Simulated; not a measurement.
# YbHg, a composed functional: a self-consistent calculation at fixed positions

Program: an electronic-structure code (development build), plane waves with its own PAW datasets. The cell is a crystal's, with a point defect. It was generated, and needn't be a real material.

## Input

Lengths are in Å, energies in eV and positions fractional. Keys for the starting density, mixing and convergence are left out.

```yaml
crystal:
  lattice:
    - [3.625644, -0.068368, 0.012737]
    - [-0.068368, 3.643062, -0.011334]
    - [0.012737, -0.011334, 3.805887]
  atoms:
    - { symbol: Yb, position: [0.968991, 0.990131, 0.012436] }
    - { symbol: Hg, position: [0.484213, 0.507609, 0.485141] }
kpoints:
  mp_grid: { grid: [3, 3, 3], shift: [0, 0, 0] }
magnetization:
  spin_polarized: false
scf:
  occupations: { method: gaussian, width: 0.0477 }
hamiltonian:
  pseudopotentials: { kind: paw }
  xc: { preset: r2scan0, exx: 0.181 }
basis:
  ecutwfc: 500
```

## Result

The hybrid ran on the mesh above. Its free energy and density were then corrected to a 5×5×5 mesh, by adding the change that an r2SCAN run showed between the two meshes.

- Free energy: -27628.7692 eV per cell, -13814.3846 eV per atom (its zero depends on the PAW datasets)
- Valence electrons: 44
- k-points at the start of the run: 14
- Spin: not polarised

Electrons near each atom are the smooth valence density's integral over a sphere (radii in Å: Yb 1.40, Hg 1.40). The spheres may overlap, only waves up to 11 Å⁻¹ are summed, and the values aren't ionic charges.

| Atom | Electrons |
|---|---|
| Yb 1 | 22.11 |
| Hg 2 | 18.71 |

Long-wave Fourier components of the smooth valence density, as the integral over the cell of the density times exp(-iG·r), in electrons:

| h k l | d, Å | Re | Im |
|---|---|---|---|
| 0 0 1 | 3.806 | 3.83 | -2.84 |
| 0 1 0 | 3.641 | 3.79 | 1.83 |
| 1 0 0 | 3.624 | 3.52 | 2.11 |
| 0 1 -1 | 2.639 | 26.0 | 0.56 |
| 1 0 1 | 2.633 | 25.9 | 3.88 |
| 0 1 1 | 2.623 | 26.2 | 0.26 |
| 1 -1 0 | 2.618 | 25.9 | 3.62 |
| 1 0 -1 | 2.616 | 25.6 | 4.15 |
| 1 1 0 | 2.522 | 24.8 | 4.29 |
| 1 -1 1 | 2.166 | 4.67 | -1.35 |
| 1 -1 -1 | 2.148 | 4.13 | 2.26 |
| 1 1 1 | 2.103 | 4.30 | 1.07 |
| 1 1 -1 | 2.102 | 3.72 | 4.53 |
| 0 0 2 | 1.903 | 18.2 | -0.44 |

This state isn't known to be the ground state.
